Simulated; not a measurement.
# Sb2Na2Ti2O, PBE with spin-orbit coupling: a self-consistent calculation at fixed positions

Program: an electronic-structure code (development build), plane waves with its own PAW datasets. The cell matches entry 1521710 of the Crystallography Open Database, at 1.047 times its volume per atom.

## Input

Lengths are in Å, energies in eV and positions fractional. Keys for the starting density, mixing and convergence are left out.

```yaml
crystal:
  lattice:
    - [0.0, 4.217521, 0.0]
    - [4.217521, 0.0, 0.0]
    - [2.108761, 2.108761, -8.408395]
  atoms:
    - { symbol: Sb, position: [0.12149, 0.12149, 0.75702] }
    - { symbol: Sb, position: [0.87851, 0.87851, 0.24298] }
    - { symbol: Na, position: [0.3188, 0.3188, 0.3624] }
    - { symbol: Na, position: [0.6812, 0.6812, 0.6376] }
    - { symbol: Ti, position: [0.5, 0.0, 0.0], spin: 1, spin_axis: [0.23637, 0.23637, -0.94248] }
    - { symbol: Ti, position: [0.0, 0.5, 0.0], spin: 1, spin_axis: [0.23637, 0.23637, -0.94248] }
    - { symbol: O, position: [0.5, 0.5, 0.0] }
kpoints:
  mp_grid: { grid: [5, 5, 2], shift: [0.0, 0.0, 0.0] }
magnetization:
  noncollinear: true
  spin_orbit: true
scf:
  occupations: { method: fermi_dirac }
hamiltonian:
  pseudopotentials: { kind: paw_fr }
  xc: pbe
basis:
  ecutwfc: 420
```

## Result

- Free energy: -21518.7175 eV per cell, -3074.1025 eV per atom (its zero depends on the PAW datasets)
- Energy extrapolated to zero smearing: -21518.6462 eV per cell
- Valence electrons: 78
- k-points at the start of the run: 18
- Spin: spinor wavefunctions
- Total spin moment of the cell: about (0.1, 0.1, -0.2) μB

Electrons near each atom are the smooth valence density's integral over a sphere (radii in Å: Sb 1.40, Na 1.40, Ti 1.40, O 0.95). The spheres may overlap, only waves up to 11 Å⁻¹ are summed, and the values aren't ionic charges. The spin moments are the program's own, under a smooth weight round each atom that overlaps its neighbours', so an atom can show some of a neighbour's spin and they needn't add up to the total.

| Atom | Electrons | Spin moment (x, y, z), μB |
|---|---|---|
| Sb 1 | 13.25 | 0.00, 0.00, 0.00 |
| Sb 2 | 13.25 | 0.00, 0.00, 0.00 |
| Na 3 | 8.27 | 0.00, 0.00, 0.00 |
| Na 4 | 8.27 | 0.00, 0.00, 0.00 |
| Ti 5 | 10.92 | 0.02, 0.02, -0.08 |
| Ti 6 | 10.92 | 0.02, 0.02, -0.08 |
| O 7 | 5.68 | 0.00, 0.00, -0.01 |

Long-wave Fourier components of the smooth valence density, as its integral over the cell times exp(-iG·r), in electrons:

| h k l | d, Å | Re | Im |
|---|---|---|---|
| 0 0 1 | 8.408 | 18.2 | 0.00 |
| 0 0 2 | 4.204 | -1.62 | 0.00 |
| 0 1 1 | 4.091 | 4.74 | 0.00 |
| 1 0 1 | 4.091 | 4.74 | 0.00 |
| 0 1 0 | 4.091 | 4.74 | 0.00 |
| 1 0 0 | 4.091 | 4.74 | 0.00 |
| 0 1 2 | 3.370 | -4.19 | 0.00 |
| 1 0 2 | 3.370 | -4.19 | 0.00 |
| 0 1 -1 | 3.370 | -4.19 | 0.00 |
| 1 0 -1 | 3.370 | -4.19 | 0.00 |
| 1 -1 0 | 2.982 | 21.0 | 0.00 |
| 1 1 1 | 2.982 | 21.0 | 0.00 |
| 1 1 2 | 2.811 | -17.2 | 0.00 |
| 1 -1 1 | 2.811 | -17.1 | 0.00 |

This state isn't known to be the ground state.
